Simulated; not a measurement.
# SrF5OCr, PBE: a self-consistent calculation at fixed positions

Program: an electronic-structure code (development build), plane waves with its own PAW datasets. The cell is a crystal's, with a point defect. It was generated, and needn't be a real material.

## Input

Lengths are in Å, energies in eV and positions fractional. Keys for the starting density, mixing and convergence are left out.

```yaml
crystal:
  lattice:
    - [3.483592, 1.994354, 2.210897]
    - [-3.464329, 1.973193, 2.199951]
    - [-0.008695, -3.985526, 2.221552]
  atoms:
    - { symbol: Sr, position: [0.508629, 0.485372, 0.500967] }
    - { symbol: F, position: [0.268052, 0.891421, 0.264774] }
    - { symbol: F, position: [0.252555, 0.241504, 0.873087] }
    - { symbol: F, position: [0.870541, 0.27991, 0.263269] }
    - { symbol: F, position: [0.752917, 0.105036, 0.727111] }
    - { symbol: O, position: [0.115295, 0.711329, 0.72051] }
    - { symbol: F, position: [0.740476, 0.733278, 0.087998] }
    - { symbol: Cr, position: [0.988996, 0.995949, 0.995498] }
kpoints:
  mp_grid: { grid: [4, 4, 4], shift: [0.5, 0.5, 0.0] }
magnetization:
  spin_polarized: false
scf:
  occupations: { method: fermi_dirac }
  lower_state_search: "off"
hamiltonian:
  pseudopotentials: { kind: paw }
  xc: pbe
basis:
  ecutwfc: 420
```

## Result

- Free energy: -11534.4075 eV per cell, -1441.8009 eV per atom (its zero depends on the PAW datasets)
- Energy extrapolated to zero smearing: -11534.3019 eV per cell
- Valence electrons: 65
- k-points at the start of the run: 32
- Spin: not polarised

Electrons near each atom are the smooth valence density's integral over a sphere (radii in Å: Sr 1.40, F 0.96, O 0.95, Cr 1.40). The spheres may overlap, only waves up to 11 Å⁻¹ are summed, and the values aren't ionic charges.

| Atom | Electrons |
|---|---|
| Sr 1 | 8.04 |
| F 2 | 6.74 |
| F 3 | 6.78 |
| F 4 | 6.74 |
| F 5 | 6.80 |
| O 6 | 5.51 |
| F 7 | 6.81 |
| Cr 8 | 16.56 |

Long-wave Fourier components of the smooth valence density, as its integral over the cell times exp(-iG·r), in electrons:

| h k l | d, Å | Re | Im |
|---|---|---|---|
| 1 0 0 | 4.458 | 11.7 | 2.15 |
| 0 0 1 | 4.449 | 11.2 | 0.49 |
| 0 1 0 | 4.433 | 11.6 | -1.24 |
| 1 -1 0 | 3.474 | 10.3 | -0.09 |
| 1 0 -1 | 3.462 | 10.9 | 0.47 |
| 0 1 -1 | 3.444 | 10.1 | 0.62 |
| 1 0 1 | 2.908 | 14.9 | 1.69 |
| 0 1 1 | 2.905 | 16.2 | 2.01 |
| 1 1 0 | 2.892 | 14.1 | -0.90 |
| 1 -1 -1 | 2.741 | 16.7 | -2.46 |
| 1 -1 1 | 2.735 | 11.8 | 3.36 |
| 1 1 -1 | 2.716 | 11.6 | 0.79 |
| 2 0 0 | 2.229 | -7.28 | 2.56 |
| 0 0 2 | 2.224 | -4.06 | -0.05 |

This state isn't known to be the ground state.
